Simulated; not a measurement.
# Ba2Cd2Sb2F2, r2SCAN: a self-consistent calculation at fixed positions

Program: an electronic-structure code (development build), plane waves with its own PAW datasets. The cell is strained, with displaced atoms. It was generated, and needn't be a real material.

## Input

Lengths are in Å, energies in eV and positions fractional. Keys for the starting density, mixing and convergence are left out.

```yaml
crystal:
  lattice:
    - [4.718179, -0.048215, -0.13235]
    - [-0.048215, 4.53087, -0.073302]
    - [-0.28151, -0.155913, 10.013443]
  atoms:
    - { symbol: Ba, position: [0.257482, 0.303849, 0.326144] }
    - { symbol: Ba, position: [0.744044, 0.763401, 0.638001] }
    - { symbol: Cd, position: [0.297367, 0.777092, 0.961796] }
    - { symbol: Cd, position: [0.776295, 0.207291, 0.996595] }
    - { symbol: Sb, position: [0.308172, 0.242078, 0.820058] }
    - { symbol: Sb, position: [0.758562, 0.762868, 0.201275] }
    - { symbol: F, position: [0.250071, 0.731061, 0.491789] }
    - { symbol: F, position: [0.690302, 0.237146, 0.4869] }
kpoints:
  mp_grid: { grid: [4, 4, 2], shift: [0.0, 0.5, 0.5] }
magnetization:
  spin_polarized: false
scf:
  occupations: { method: fermi_dirac }
  lower_state_search: "off"
hamiltonian:
  pseudopotentials: { kind: paw }
  xc: r2scan
basis:
  ecutwfc: 500
```

## Result

- Free energy: -43092.2077 eV per cell, -5386.5260 eV per atom (its zero depends on the PAW datasets)
- Energy extrapolated to zero smearing: -43092.2074 eV per cell
- Valence electrons: 104
- k-points at the start of the run: 16
- Spin: not polarised

Electrons near each atom are the smooth valence density's integral over a sphere (radii in Å: Ba 1.40, Cd 1.40, Sb 1.40, F 0.96). The spheres may overlap, only waves up to 11 Å⁻¹ are summed, and the values aren't ionic charges.

| Atom | Electrons |
|---|---|
| Ba 1 | 7.36 |
| Ba 2 | 7.30 |
| Cd 3 | 18.80 |
| Cd 4 | 18.71 |
| Sb 5 | 13.30 |
| Sb 6 | 13.15 |
| F 7 | 6.71 |
| F 8 | 6.71 |

Long-wave Fourier components of the smooth valence density, as its integral over the cell times exp(-iG·r), in electrons:

| h k l | d, Å | Re | Im |
|---|---|---|---|
| 0 0 1 | 9.998 | 24.5 | 2.14 |
| 0 0 2 | 4.999 | 22.6 | 11.6 |
| 1 0 0 | 4.712 | -8.67 | 0.79 |
| 0 1 0 | 4.528 | 7.00 | 0.58 |
| 1 0 -1 | 4.358 | -15.7 | 4.42 |
| 0 1 -1 | 4.176 | -0.42 | -4.93 |
| 1 0 1 | 4.172 | 13.8 | -5.68 |
| 0 1 1 | 4.075 | 16.6 | -0.26 |
| 1 0 -2 | 3.530 | -28.3 | 6.57 |
| 0 1 -2 | 3.412 | -9.41 | -1.16 |
| 1 0 2 | 3.336 | 23.7 | -4.06 |
| 0 0 3 | 3.333 | 4.05 | 14.2 |
| 0 1 2 | 3.303 | 19.9 | -1.62 |
| 1 -1 0 | 3.302 | -12.3 | 4.81 |

This state isn't known to be the ground state.
